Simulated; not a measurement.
# Pd2H8Rb4, LDA: a self-consistent calculation at fixed positions

Program: an electronic-structure code (development build), plane waves with its own PAW datasets. The cell is strained, with displaced atoms. It was generated, and needn't be a real material.

## Input

Lengths are in Å, energies in eV and positions fractional. Keys for the starting density, mixing and convergence are left out.

```yaml
crystal:
  lattice:
    - [5.801816, 0.04781, 0.013508]
    - [0.04781, 5.747285, 0.0306]
    - [0.019693, 0.04461, 8.499529]
  atoms:
    - { symbol: Pd, position: [0.997887, 0.953112, 0.006024], spin: 1.0 }
    - { symbol: Pd, position: [0.500928, 0.506219, 0.502439], spin: 1.0 }
    - { symbol: H, position: [0.172761, 0.202772, 0.985174], spin: 0.0 }
    - { symbol: H, position: [0.314833, 0.739927, 0.495395], spin: 0.0 }
    - { symbol: H, position: [0.777813, 0.821931, 0.017412], spin: 0.0 }
    - { symbol: H, position: [0.727779, 0.296921, 0.489414], spin: 0.0 }
    - { symbol: H, position: [0.003916, 0.042867, 0.160344], spin: 0.0 }
    - { symbol: H, position: [0.516196, 0.481726, 0.692219], spin: 0.0 }
    - { symbol: H, position: [0.437714, 0.499017, 0.322511], spin: 0.0 }
    - { symbol: H, position: [0.044205, 0.016948, 0.788137], spin: 0.0 }
    - { symbol: Rb, position: [0.990241, 0.493146, 0.246056], spin: 0.0 }
    - { symbol: Rb, position: [0.005369, 0.487467, 0.744723], spin: 0.0 }
    - { symbol: Rb, position: [0.460432, 0.936013, 0.275446], spin: 0.0 }
    - { symbol: Rb, position: [0.506667, 0.975881, 0.77121], spin: 0.0 }
kpoints:
  mp_grid: { grid: [3, 3, 2], shift: [0.0, 0.5, 0.5] }
magnetization:
  spin_polarized: true
scf:
  occupations: { method: fermi_dirac, width: 0.0139 }
hamiltonian:
  pseudopotentials: { kind: paw }
  xc: lda
basis:
  ecutwfc: 420
```

## Result

- Free energy: -26499.3847 eV per cell, -1892.8132 eV per atom (its zero depends on the PAW datasets)
- Energy extrapolated to zero smearing: -26499.3847 eV per cell
- Valence electrons: 80
- k-points at the start of the run: 9
- Spin: collinear, with every site's spin moment under 0.01 μB

Electrons near each atom are the smooth valence density's integral over a sphere (radii in Å: Pd 1.40, H 0.66, Rb 1.40). The spheres may overlap, only waves up to 11 Å⁻¹ are summed, and the values aren't ionic charges.

| Atom | Electrons |
|---|---|
| Pd 1 | 17.81 |
| Pd 2 | 17.67 |
| H 3 | 0.60 |
| H 4 | 0.64 |
| H 5 | 0.75 |
| H 6 | 0.61 |
| H 7 | 0.81 |
| H 8 | 0.68 |
| H 9 | 0.71 |
| H 10 | 0.59 |
| Rb 11 | 7.46 |
| Rb 12 | 7.46 |
| Rb 13 | 7.49 |
| Rb 14 | 7.46 |

Long-wave Fourier components of the smooth valence density, as its integral over the cell times exp(-iG·r), in electrons:

| h k l | d, Å | Re | Im |
|---|---|---|---|
| 0 0 1 | 8.499 | -0.34 | -0.24 |
| 1 0 0 | 5.801 | 0.33 | -1.27 |
| 0 1 0 | 5.747 | -0.95 | 7.72 |
| 1 0 1 | 4.801 | 31.6 | -0.41 |
| 0 1 1 | 4.784 | 33.8 | 3.17 |
| 1 0 -1 | 4.781 | 33.8 | 1.43 |
| 0 1 -1 | 4.737 | 29.8 | 3.48 |
| 0 0 2 | 4.250 | 6.70 | 0.96 |
| 1 1 0 | 4.117 | 9.64 | -1.96 |
| 1 -1 0 | 4.049 | 8.59 | -0.39 |
| 1 1 1 | 3.721 | -5.82 | 3.89 |
| 1 1 -1 | 3.689 | -1.40 | 6.28 |
| 1 -1 -1 | 3.662 | 3.10 | -3.87 |
| 1 -1 1 | 3.650 | 2.45 | -3.84 |

This state isn't known to be the ground state.
